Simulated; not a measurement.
# Co2TaGa, r2SCAN: a self-consistent calculation at fixed positions

Program: an electronic-structure code (development build), plane waves with its own PAW datasets. The cell matches entry 1524886 of the Crystallography Open Database, at 0.989 times its volume per atom.

## Input

Lengths are in Å, energies in eV and positions fractional. Keys for the starting density, mixing and convergence are left out.

```yaml
crystal:
  lattice:
    - [0.0, 2.950486, 2.950486]
    - [2.950486, 0.0, 2.950486]
    - [2.950486, 2.950486, 0.0]
  atoms:
    - { symbol: Co, position: [0.25, 0.25, 0.25] }
    - { symbol: Co, position: [0.75, 0.75, 0.75] }
    - { symbol: Ta, position: [0.5, 0.5, 0.5] }
    - { symbol: Ga, position: [0.0, 0.0, 0.0] }
kpoints:
  mp_grid: { grid: [5, 5, 5], shift: [0.0, 0.0, 0.0] }
magnetization:
  spin_polarized: false
scf:
  occupations: { method: fermi_dirac }
  lower_state_search: "off"
hamiltonian:
  pseudopotentials: { kind: paw }
  xc: r2scan
basis:
  ecutwfc: 500
```

## Result

- Free energy: -23998.5693 eV per cell, -5999.6423 eV per atom (its zero depends on the PAW datasets)
- Energy extrapolated to zero smearing: -23998.4896 eV per cell
- Valence electrons: 60
- k-points at the start of the run: 10
- Spin: not polarised

Electrons near each atom are the smooth valence density's integral over a sphere (radii in Å: Co 1.39, Ta 1.40, Ga 1.40). The spheres may overlap, only waves up to 11 Å⁻¹ are summed, and the values aren't ionic charges.

| Atom | Electrons |
|---|---|
| Co 1 | 17.22 |
| Co 2 | 17.22 |
| Ta 3 | 11.58 |
| Ga 4 | 12.61 |

Long-wave Fourier components of the smooth valence density, as the integral over the cell of the density times exp(-iG·r), in electrons:

| h k l | d, Å | Re | Im |
|---|---|---|---|
| 0 0 1 | 3.407 | 2.21 | 0.00 |
| 0 1 0 | 3.407 | 2.21 | 0.00 |
| 1 0 0 | 3.407 | 2.21 | 0.00 |
| 1 1 1 | 3.407 | 2.21 | 0.00 |
| 0 1 1 | 2.950 | -9.68 | 0.00 |
| 1 0 1 | 2.950 | -9.68 | 0.00 |
| 1 1 0 | 2.950 | -9.68 | 0.00 |
| 0 1 -1 | 2.086 | 30.7 | 0.00 |
| 1 0 -1 | 2.086 | 30.7 | 0.00 |
| 1 1 2 | 2.086 | 30.7 | 0.00 |
| 1 2 1 | 2.086 | 30.7 | 0.00 |
| 1 -1 0 | 2.086 | 30.7 | 0.00 |
| 2 1 1 | 2.086 | 30.7 | 0.00 |
| 0 1 2 | 1.779 | 3.68 | 0.00 |

This state isn't known to be the ground state. Spin polarisation was switched off, and a magnetic state may lie much lower.
